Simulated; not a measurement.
# SmB2Ru3, PBE: a self-consistent calculation at fixed positions

Program: an electronic-structure code (development build), plane waves with its own PAW datasets. The cell is disordered. It was generated, and needn't be a real material.

## Input

Lengths are in Å, energies in eV and positions fractional. Keys for the starting density, mixing and convergence are left out.

```yaml
crystal:
  lattice:
    - [4.40667, 0.402235, -0.112373]
    - [0.328732, 4.439231, -0.12055]
    - [-0.094403, -0.118395, 4.392072]
  atoms:
    - { symbol: Sm, position: [0.839164, 0.397174, 0.533734] }
    - { symbol: B, position: [0.064006, 0.03322, 0.144624] }
    - { symbol: B, position: [0.71866, 0.068811, 0.911303] }
    - { symbol: Ru, position: [0.308529, 0.391095, 0.021368] }
    - { symbol: Ru, position: [0.189269, 0.846801, 0.704647] }
    - { symbol: Ru, position: [0.531506, 0.928821, 0.300654] }
kpoints:
  mp_grid: { grid: [4, 4, 4], shift: [0.5, 0.0, 0.5] }
magnetization:
  spin_polarized: false
scf:
  occupations: { method: fermi_dirac }
  lower_state_search: "off"
hamiltonian:
  pseudopotentials: { kind: paw }
  xc: pbe
basis:
  ecutwfc: 420
```

## Result

- Free energy: -26186.2817 eV per cell, -4364.3803 eV per atom (its zero depends on the PAW datasets)
- Energy extrapolated to zero smearing: -26185.9457 eV per cell
- Valence electrons: 70
- k-points at the start of the run: 32
- Spin: not polarised

Electrons near each atom are the smooth valence density's integral over a sphere (radii in Å: Sm 1.40, B 1.15, Ru 1.40). The spheres may overlap, only waves up to 11 Å⁻¹ are summed, and the values aren't ionic charges.

| Atom | Electrons |
|---|---|
| Sm 1 | 14.07 |
| B 2 | 3.15 |
| B 3 | 3.00 |
| Ru 4 | 15.35 |
| Ru 5 | 15.40 |
| Ru 6 | 15.49 |

Long-wave Fourier components of the smooth valence density, as its integral over the cell times exp(-iG·r), in electrons:

| h k l | d, Å | Re | Im |
|---|---|---|---|
| 0 1 0 | 4.387 | 3.37 | -0.64 |
| 0 0 1 | 4.384 | -3.36 | 0.37 |
| 1 0 0 | 4.362 | -4.37 | -9.65 |
| 1 1 0 | 3.380 | -0.70 | -3.88 |
| 0 1 -1 | 3.179 | 0.36 | -1.31 |
| 1 0 -1 | 3.157 | -12.5 | -27.3 |
| 1 0 1 | 3.031 | 1.07 | -0.56 |
| 0 1 1 | 3.029 | -6.36 | -9.06 |
| 1 -1 0 | 2.869 | -11.6 | 0.21 |
| 1 1 -1 | 2.770 | -3.73 | 1.47 |
| 1 1 1 | 2.592 | -0.86 | 31.9 |
| 1 -1 1 | 2.406 | 26.7 | 5.46 |
| 1 -1 -1 | 2.396 | 4.85 | 8.20 |
| 0 2 0 | 2.193 | 5.75 | 22.7 |

This state isn't known to be the ground state.
